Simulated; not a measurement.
# Au2O4Cr2, PBE +U with spin-orbit coupling: a self-consistent calculation at fixed positions

Program: an electronic-structure code (development build), plane waves with its own PAW datasets. The cell is a known structure type with other elements put in, then strained and with its atoms displaced. It was generated, and needn't be a real material.

## Input

Lengths are in Å, energies in eV and positions fractional. Keys for the starting density, mixing and convergence are left out.

```yaml
crystal:
  lattice:
    - [3.115497, -0.025407, -0.038879]
    - [-1.579751, 2.738813, 0.018594]
    - [-0.149032, -0.003744, 12.00967]
  atoms:
    - { symbol: Au, position: [0.264778, 0.632046, 0.265649] }
    - { symbol: Au, position: [0.583547, 0.286219, 0.75529] }
    - { symbol: O, position: [0.391935, 0.695109, 0.079569] }
    - { symbol: O, position: [0.655714, 0.327928, 0.566407] }
    - { symbol: O, position: [0.328941, 0.631839, 0.419146] }
    - { symbol: O, position: [0.687092, 0.288289, 0.952424] }
    - { symbol: Cr, position: [0.994955, 0.003264, 0.994598], spin: 3, spin_axis: [-0.01241, -0.00031, 0.99992] }
    - { symbol: Cr, position: [0.07544, 0.995628, 0.499493], spin: -3, spin_axis: [-0.01241, -0.00031, 0.99992] }
kpoints:
  mp_grid: { grid: [7, 7, 2], shift: [0.0, 0.0, 0.0] }
magnetization:
  noncollinear: true
  spin_orbit: true
scf:
  occupations: { method: fermi_dirac, width: 0.0681 }
hamiltonian:
  pseudopotentials: { kind: paw_fr }
  xc: pbe
  hubbard:
    projectors: all-electron-ortho-atomic
    sites: [{ species: Cr, l: d, u_eff: 6.42 }]
basis:
  ecutwfc: 420
```

## Result

- Free energy: -35388.6737 eV per cell, -4423.5842 eV per atom (its zero depends on the PAW datasets)
- Energy extrapolated to zero smearing: -35388.6603 eV per cell
- Valence electrons: 90
- k-points at the start of the run: 98
- Spin: spinor wavefunctions
- Total spin moment of the cell: about (0.0, 0.0, 0.0) μB

Electrons near each atom are the smooth valence density's integral over a sphere (radii in Å: Au 1.40, O 0.95, Cr 1.40). The spheres may overlap, only waves up to 11 Å⁻¹ are summed, and the values aren't ionic charges. The spin moments are the program's own, under a smooth weight round each atom that overlaps its neighbours', so an atom can show some of a neighbour's spin and they needn't add up to the total.

| Atom | Electrons | Spin moment (x, y, z), μB |
|---|---|---|
| Au 1 | 18.02 | 0.00, 0.00, 0.03 |
| Au 2 | 17.62 | 0.00, 0.00, 0.03 |
| O 3 | 5.68 | 0.02, -0.01, 0.17 |
| O 4 | 5.79 | -0.04, 0.01, -0.37 |
| O 5 | 5.86 | -0.02, 0.01, -0.23 |
| O 6 | 5.87 | 0.04, -0.02, 0.50 |
| Cr 7 | 14.52 | 0.24, -0.09, 2.66 |
| Cr 8 | 14.17 | -0.25, 0.09, -2.71 |

Eigenvalues of the Hubbard occupation matrices (spin and orbital together):

- Cr 7 3d: 0.06 0.07 0.08 0.19 0.24 0.34 0.36 0.96 0.98 0.98
- Cr 8 3d: 0.05 0.07 0.08 0.18 0.23 0.34 0.35 0.98 0.98 0.99

Long-wave Fourier components of the smooth valence density, as its integral over the cell times exp(-iG·r), in electrons:

| h k l | d, Å | Re | Im |
|---|---|---|---|
| 0 0 1 | 12.007 | -0.90 | -1.10 |
| 0 0 2 | 6.003 | 5.99 | 4.25 |
| 0 0 3 | 4.002 | 4.37 | -0.95 |
| 0 0 4 | 3.002 | 38.4 | -5.14 |
| 0 1 0 | 2.726 | 0.63 | -3.26 |
| 1 -1 0 | 2.723 | -2.00 | -4.35 |
| 1 0 0 | 2.686 | -2.89 | -7.70 |
| 1 -1 -1 | 2.668 | -23.2 | 0.80 |
| 0 1 -1 | 2.659 | -21.0 | -7.04 |
| 0 1 1 | 2.658 | 26.2 | 4.53 |
| 1 -1 1 | 2.644 | 23.5 | 8.05 |
| 1 0 -1 | 2.633 | 20.9 | 13.3 |
| 1 0 1 | 2.609 | -20.2 | 0.13 |
| 1 -1 -2 | 2.500 | 21.3 | -0.24 |

This state isn't known to be the ground state.
